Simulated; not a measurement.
# Se8PbMo6, r2SCAN: a self-consistent calculation at fixed positions

Program: an electronic-structure code (development build), plane waves with its own PAW datasets. The cell is a known structure type with other elements put in, at an estimated volume. It was generated, and needn't be a real material.

## Input

Lengths are in Å, energies in eV and positions fractional. Keys for the starting density, mixing and convergence are left out.

```yaml
crystal:
  lattice:
    - [4.781988, 2.760878, 3.965754]
    - [-4.781988, 2.760878, 3.965754]
    - [0.0, -5.521766, 3.965754]
  atoms:
    - { symbol: Se, position: [0.243, 0.243, 0.243] }
    - { symbol: Se, position: [0.757, 0.757, 0.757] }
    - { symbol: Se, position: [0.3827, 0.1233, 0.7435] }
    - { symbol: Se, position: [0.7435, 0.3827, 0.1233] }
    - { symbol: Se, position: [0.1233, 0.7435, 0.3827] }
    - { symbol: Se, position: [0.6173, 0.8767, 0.2565] }
    - { symbol: Se, position: [0.2565, 0.6173, 0.8767] }
    - { symbol: Se, position: [0.8767, 0.2565, 0.6173] }
    - { symbol: Pb, position: [0.0, 0.0, 0.0] }
    - { symbol: Mo, position: [0.228, 0.4144, 0.5627] }
    - { symbol: Mo, position: [0.5627, 0.228, 0.4144] }
    - { symbol: Mo, position: [0.4144, 0.5627, 0.228] }
    - { symbol: Mo, position: [0.772, 0.5856, 0.4373] }
    - { symbol: Mo, position: [0.4373, 0.772, 0.5856] }
    - { symbol: Mo, position: [0.5856, 0.4373, 0.772] }
kpoints:
  mp_grid: { grid: [3, 3, 3], shift: [0.5, 0.5, 0.5] }
magnetization:
  spin_polarized: false
scf:
  occupations: { method: fermi_dirac }
  lower_state_search: "off"
hamiltonian:
  pseudopotentials: { kind: paw }
  xc: r2scan
basis:
  ecutwfc: 500
```

## Result

- Free energy: -85560.1464 eV per cell, -5704.0098 eV per atom (its zero depends on the PAW datasets)
- Energy extrapolated to zero smearing: -85560.0016 eV per cell
- Valence electrons: 226
- k-points at the start of the run: 6
- Spin: not polarised

Electrons near each atom are the smooth valence density's integral over a sphere (radii in Å: Se 1.40, Pb 1.40, Mo 1.40). The spheres may overlap, only waves up to 11 Å⁻¹ are summed, and the values aren't ionic charges.

| Atom | Electrons |
|---|---|
| Se 1 | 15.35 |
| Se 2 | 15.35 |
| Se 3 | 15.25 |
| Se 4 | 15.25 |
| Se 5 | 15.25 |
| Se 6 | 15.25 |
| Se 7 | 15.25 |
| Se 8 | 15.25 |
| Pb 9 | 11.83 |
| Mo 10 | 12.83 |
| Mo 11 | 12.83 |
| Mo 12 | 12.83 |
| Mo 13 | 12.83 |
| Mo 14 | 12.83 |
| Mo 15 | 12.83 |

Long-wave Fourier components of the smooth valence density, as its integral over the cell times exp(-iG·r), in electrons:

| h k l | d, Å | Re | Im |
|---|---|---|---|
| 0 0 1 | 6.798 | -29.1 | 0.00 |
| 0 1 0 | 6.798 | -29.1 | 0.00 |
| 1 0 0 | 6.798 | -29.1 | 0.00 |
| 1 0 1 | 4.832 | 7.05 | 0.00 |
| 0 1 1 | 4.832 | 7.05 | 0.00 |
| 1 1 0 | 4.832 | 7.05 | 0.00 |
| 1 -1 0 | 4.782 | 9.44 | 0.00 |
| 0 1 -1 | 4.782 | 9.44 | 0.00 |
| 1 0 -1 | 4.782 | 9.44 | 0.00 |
| 1 1 1 | 3.966 | 22.2 | 0.00 |
| 1 -1 1 | 3.911 | 15.2 | 0.00 |
| 1 -1 -1 | 3.911 | 15.2 | 0.00 |
| 1 1 -1 | 3.911 | 15.2 | 0.00 |
| 0 0 2 | 3.399 | -31.8 | 0.00 |

This state isn't known to be the ground state.
